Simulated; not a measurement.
# Sr2Cu3S2O2, r2SCAN +U: a self-consistent calculation at fixed positions

Program: an electronic-structure code (development build), plane waves with its own PAW datasets. The cell is strained, with displaced atoms. It was generated, and needn't be a real material.

## Input

Lengths are in Å, energies in eV and positions fractional. Keys for the starting density, mixing and convergence are left out.

```yaml
crystal:
  lattice:
    - [0.011436, 3.871915, -0.000894]
    - [3.918813, 0.011436, 0.03567]
    - [1.882239, 1.943752, -9.078707]
  atoms:
    - { symbol: Sr, position: [0.595084, 0.600398, 0.820318], spin: 0.0 }
    - { symbol: Sr, position: [0.389278, 0.410342, 0.176628], spin: 0.0 }
    - { symbol: Cu, position: [0.977338, 0.002149, 0.990188], spin: 1.0 }
    - { symbol: S, position: [0.171752, 0.134834, 0.663358], spin: 0.0 }
    - { symbol: S, position: [0.840001, 0.835508, 0.339823], spin: 0.0 }
    - { symbol: Cu, position: [0.223979, 0.762575, 0.504662], spin: 1.0 }
    - { symbol: Cu, position: [0.734571, 0.254902, 0.50422], spin: 1.0 }
    - { symbol: O, position: [0.008734, 0.528701, 0.995249], spin: 0.0 }
    - { symbol: O, position: [0.498122, 0.019809, 0.994435], spin: 0.0 }
kpoints:
  mp_grid: { grid: [5, 5, 2], shift: [0.0, 0.0, 0.0] }
magnetization:
  spin_polarized: true
scf:
  occupations: { method: fermi_dirac }
hamiltonian:
  pseudopotentials: { kind: paw }
  xc: r2scan
  hubbard:
    projectors: all-electron-ortho-atomic
    sites:
      - { species: Cu, l: d, u_eff: 3.21 }
      - { species: O, l: p, u_eff: 0.0 }
    v: [{ species: [Cu, O], l: [d, p], v: 0.6, r_cut: 2.219 }]
basis:
  ecutwfc: 500
```

## Result

- Free energy: -29959.9130 eV per cell, -3328.8792 eV per atom (its zero depends on the PAW datasets)
- Energy extrapolated to zero smearing: -29959.9026 eV per cell
- Valence electrons: 101
- k-points at the start of the run: 26
- Spin: collinear
- Total spin moment of the cell: about 0.7 μB

Electrons near each atom are the smooth valence density's integral over a sphere (radii in Å: Sr 1.40, Cu 1.40, S 1.32, O 0.95). The spheres may overlap, only waves up to 11 Å⁻¹ are summed, and the values aren't ionic charges. The spin moments are the program's own, from other spheres that don't overlap.

| Atom | Electrons | Spin moment, μB |
|---|---|---|
| Sr 1 | 8.14 | 0.00 |
| Sr 2 | 8.11 | 0.00 |
| Cu 3 | 19.25 | 0.45 |
| S 4 | 5.50 | 0.00 |
| S 5 | 5.46 | 0.00 |
| Cu 6 | 18.66 | 0.00 |
| Cu 7 | 18.59 | 0.00 |
| O 8 | 5.75 | 0.09 |
| O 9 | 5.75 | 0.09 |

Long-wave Fourier components of the smooth valence density, as its integral over the cell times exp(-iG·r), in electrons:

| h k l | d, Å | Re | Im |
|---|---|---|---|
| 0 0 1 | 9.095 | -4.69 | 2.67 |
| 0 0 2 | 4.548 | 48.5 | 0.81 |
| 0 1 0 | 3.845 | 11.2 | 0.80 |
| 0 1 1 | 3.816 | 7.50 | 1.63 |
| 1 0 1 | 3.787 | 7.38 | 1.93 |
| 1 0 0 | 3.787 | 11.0 | 1.45 |
| 0 1 -1 | 3.319 | 9.67 | -1.57 |
| 1 0 2 | 3.264 | 9.51 | 4.00 |
| 0 1 2 | 3.264 | 10.4 | 1.39 |
| 1 0 -1 | 3.263 | 9.75 | 1.01 |
| 0 0 3 | 3.032 | -9.66 | 5.60 |
| 1 1 1 | 2.762 | -10.1 | 2.96 |
| 1 -1 0 | 2.746 | -9.61 | -4.05 |
| 0 1 -2 | 2.691 | 23.8 | -1.90 |

This state isn't known to be the ground state.
